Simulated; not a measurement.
# NaBa2ReO6, PBE: a self-consistent calculation at fixed positions

Program: an electronic-structure code (development build), plane waves with its own PAW datasets. The cell is strained, with displaced atoms. It was generated, and needn't be a real material.

## Input

Lengths are in Å, energies in eV and positions fractional. Keys for the starting density, mixing and convergence are left out.

```yaml
crystal:
  lattice:
    - [0.215939, 4.270953, 4.434876]
    - [4.205077, 0.177374, 4.473442]
    - [4.224951, 4.329392, 0.1575]
  atoms:
    - { symbol: Na, position: [0.501692, 0.504542, 0.501056] }
    - { symbol: Ba, position: [0.252678, 0.247506, 0.24026] }
    - { symbol: Ba, position: [0.765661, 0.741253, 0.742116] }
    - { symbol: Re, position: [0.999452, 0.002978, 0.002217] }
    - { symbol: O, position: [0.779116, 0.222964, 0.221809] }
    - { symbol: O, position: [0.218967, 0.778937, 0.23426] }
    - { symbol: O, position: [0.215312, 0.779562, 0.777239] }
    - { symbol: O, position: [0.771463, 0.22686, 0.772662] }
    - { symbol: O, position: [0.220863, 0.223787, 0.775931] }
    - { symbol: O, position: [0.767294, 0.780338, 0.218334] }
kpoints:
  mp_grid: { grid: [4, 4, 4], shift: [0.0, 0.5, 0.0] }
magnetization:
  spin_polarized: false
scf:
  occupations: { method: cold, width: 0.0139 }
  lower_state_search: "off"
hamiltonian:
  pseudopotentials: { kind: paw }
  xc: pbe
basis:
  ecutwfc: 420
```

## Result

- Free energy: -27666.0431 eV per cell, -2766.6043 eV per atom (its zero depends on the PAW datasets)
- Energy extrapolated to zero smearing: -27666.0431 eV per cell
- Valence electrons: 80
- k-points at the start of the run: 32
- Spin: not polarised

Electrons near each atom are the smooth valence density's integral over a sphere (radii in Å: Na 1.40, Ba 1.40, Re 1.40, O 0.95). The spheres may overlap, only waves up to 11 Å⁻¹ are summed, and the values aren't ionic charges.

| Atom | Electrons |
|---|---|
| Na 1 | 8.54 |
| Ba 2 | 7.33 |
| Ba 3 | 7.33 |
| Re 4 | 14.88 |
| O 5 | 5.76 |
| O 6 | 5.69 |
| O 7 | 5.73 |
| O 8 | 5.68 |
| O 9 | 5.68 |
| O 10 | 5.65 |

Long-wave Fourier components of the smooth valence density, as its integral over the cell times exp(-iG·r), in electrons:

| h k l | d, Å | Re | Im |
|---|---|---|---|
| 1 1 1 | 5.095 | 7.93 | 0.15 |
| 0 0 1 | 4.854 | 8.74 | -0.08 |
| 0 1 0 | 4.814 | 8.84 | -0.04 |
| 1 0 0 | 4.752 | 9.42 | 0.27 |
| 1 1 0 | 4.371 | 18.1 | -0.22 |
| 1 0 1 | 4.205 | 17.9 | 0.51 |
| 0 1 1 | 4.099 | 18.2 | -1.89 |
| 2 1 1 | 3.070 | 13.5 | -1.37 |
| 1 2 1 | 3.059 | 13.6 | -0.96 |
| 1 1 2 | 3.021 | 13.2 | 0.62 |
| 0 1 -1 | 2.992 | 13.2 | -0.19 |
| 1 0 -1 | 2.925 | 13.0 | -0.45 |
| 1 -1 0 | 2.857 | 12.6 | -0.46 |
| 2 2 1 | 2.679 | -0.73 | -0.01 |

This state isn't known to be the ground state.
